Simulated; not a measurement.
# Br3ClLi4O8H16, r2SCAN: a self-consistent calculation at fixed positions

Program: an electronic-structure code (development build), plane waves with its own PAW datasets. The cell is a crystal's, with a point defect. It was generated, and needn't be a real material.

## Input

Lengths are in Å, energies in eV and positions fractional. Keys for the starting density, mixing and convergence are left out.

```yaml
crystal:
  lattice:
    - [4.276775, -2.767968, -5.625771]
    - [2.66908, 5.846966, 0.123489]
    - [3.359884, -2.903177, 5.445005]
  atoms:
    - { symbol: Br, position: [0.021688, 0.363978, 0.232987] }
    - { symbol: Br, position: [0.51799, 0.873749, 0.751804] }
    - { symbol: Br, position: [0.493407, 0.128494, 0.255564] }
    - { symbol: Cl, position: [0.993648, 0.631118, 0.754864] }
    - { symbol: Li, position: [0.411881, 0.279537, 0.89971] }
    - { symbol: Li, position: [0.917755, 0.773348, 0.398491] }
    - { symbol: Li, position: [0.085219, 0.227262, 0.602321] }
    - { symbol: Li, position: [0.588744, 0.73555, 0.109539] }
    - { symbol: O, position: [0.348324, 0.347623, 0.626487] }
    - { symbol: O, position: [0.843906, 0.84617, 0.146646] }
    - { symbol: O, position: [0.154198, 0.142185, 0.871322] }
    - { symbol: O, position: [0.659521, 0.663466, 0.367706] }
    - { symbol: O, position: [0.169599, 0.93872, 0.456639] }
    - { symbol: O, position: [0.656426, 0.438471, 0.954624] }
    - { symbol: O, position: [0.33286, 0.565065, 0.047855] }
    - { symbol: O, position: [0.839148, 0.068804, 0.547889] }
    - { symbol: H, position: [0.338013, 0.517655, 0.668638] }
    - { symbol: H, position: [0.832461, 0.998456, 0.14506] }
    - { symbol: H, position: [0.158816, 0.993806, 0.856618] }
    - { symbol: H, position: [0.661236, 0.492282, 0.341611] }
    - { symbol: H, position: [0.249313, 0.927107, 0.553963] }
    - { symbol: H, position: [0.752459, 0.418858, 0.058894] }
    - { symbol: H, position: [0.244153, 0.565244, 0.95272] }
    - { symbol: H, position: [0.746257, 0.064818, 0.446516] }
    - { symbol: H, position: [0.226862, 0.97982, 0.367684] }
    - { symbol: H, position: [0.716633, 0.478442, 0.860893] }
    - { symbol: H, position: [0.271841, 0.515837, 0.137047] }
    - { symbol: H, position: [0.785204, 0.01725, 0.644089] }
    - { symbol: H, position: [0.418166, 0.323389, 0.54025] }
    - { symbol: H, position: [0.923196, 0.833532, 0.048172] }
    - { symbol: H, position: [0.079684, 0.173496, 0.956015] }
    - { symbol: H, position: [0.58046, 0.669899, 0.468677] }
kpoints:
  mp_grid: { grid: [3, 3, 3], shift: [0.5, 0.0, 0.0] }
magnetization:
  spin_polarized: false
scf:
  occupations: { method: fermi_dirac }
  lower_state_search: "off"
hamiltonian:
  pseudopotentials: { kind: paw }
  xc: r2scan
total_charge: 1
basis:
  ecutwfc: 500
```

## Result

- Free energy: -15103.0337 eV per cell, -471.9698 eV per atom (its zero depends on the PAW datasets)
- Energy extrapolated to zero smearing: -15102.8849 eV per cell
- Valence electrons: 103
- k-points at the start of the run: 14
- Spin: not polarised

Electrons near each atom are the smooth valence density's integral over a sphere (radii in Å: Br 1.40, Cl 1.28, Li 1.40, O 0.95, H 0.66). The spheres may overlap, only waves up to 11 Å⁻¹ are summed, and the values aren't ionic charges.

| Atom | Electrons |
|---|---|
| Br 1 | 6.04 |
| Br 2 | 6.02 |
| Br 3 | 6.03 |
| Cl 4 | 6.14 |
| Li 5 | 3.23 |
| Li 6 | 3.31 |
| Li 7 | 3.14 |
| Li 8 | 3.30 |
| O 9 | 6.03 |
| O 10 | 6.01 |
| O 11 | 6.13 |
| O 12 | 5.92 |
| O 13 | 6.23 |
| O 14 | 6.08 |
| O 15 | 6.18 |
| O 16 | 6.12 |
| H 17 | 0.75 |
| H 18 | 0.98 |
| H 19 | 1.09 |
| H 20 | 0.78 |
| H 21 | 1.39 |
| H 22 | 1.01 |
| H 23 | 1.35 |
| H 24 | 1.20 |
| H 25 | 1.34 |
| H 26 | 1.20 |
| H 27 | 1.22 |
| H 28 | 1.16 |
| H 29 | 1.33 |
| H 30 | 1.00 |
| H 31 | 1.26 |
| H 32 | 0.97 |

Long-wave Fourier components of the smooth valence density, as its integral over the cell times exp(-iG·r), in electrons:

| h k l | d, Å | Re | Im |
|---|---|---|---|
| 1 0 0 | 7.424 | 0.17 | -0.37 |
| 0 0 1 | 6.825 | 0.28 | -0.26 |
| 0 1 0 | 6.280 | 0.73 | 0.41 |
| 1 0 -1 | 5.533 | -16.1 | -0.79 |
| 1 -1 0 | 5.166 | 20.7 | 0.30 |
| 0 1 -1 | 5.111 | -20.7 | 0.21 |
| 1 0 1 | 4.635 | 4.87 | 0.02 |
| 1 1 0 | 4.494 | -4.75 | 0.89 |
| 0 1 1 | 4.250 | -6.20 | -0.70 |
| 1 1 -1 | 4.244 | 0.15 | -1.21 |
| 1 -1 1 | 4.176 | 0.74 | -0.39 |
| 1 -1 -1 | 4.064 | -1.39 | 1.25 |
| 2 0 0 | 3.712 | -1.38 | -1.29 |
| 2 0 -1 | 3.532 | 0.67 | -2.86 |

This state isn't known to be the ground state.
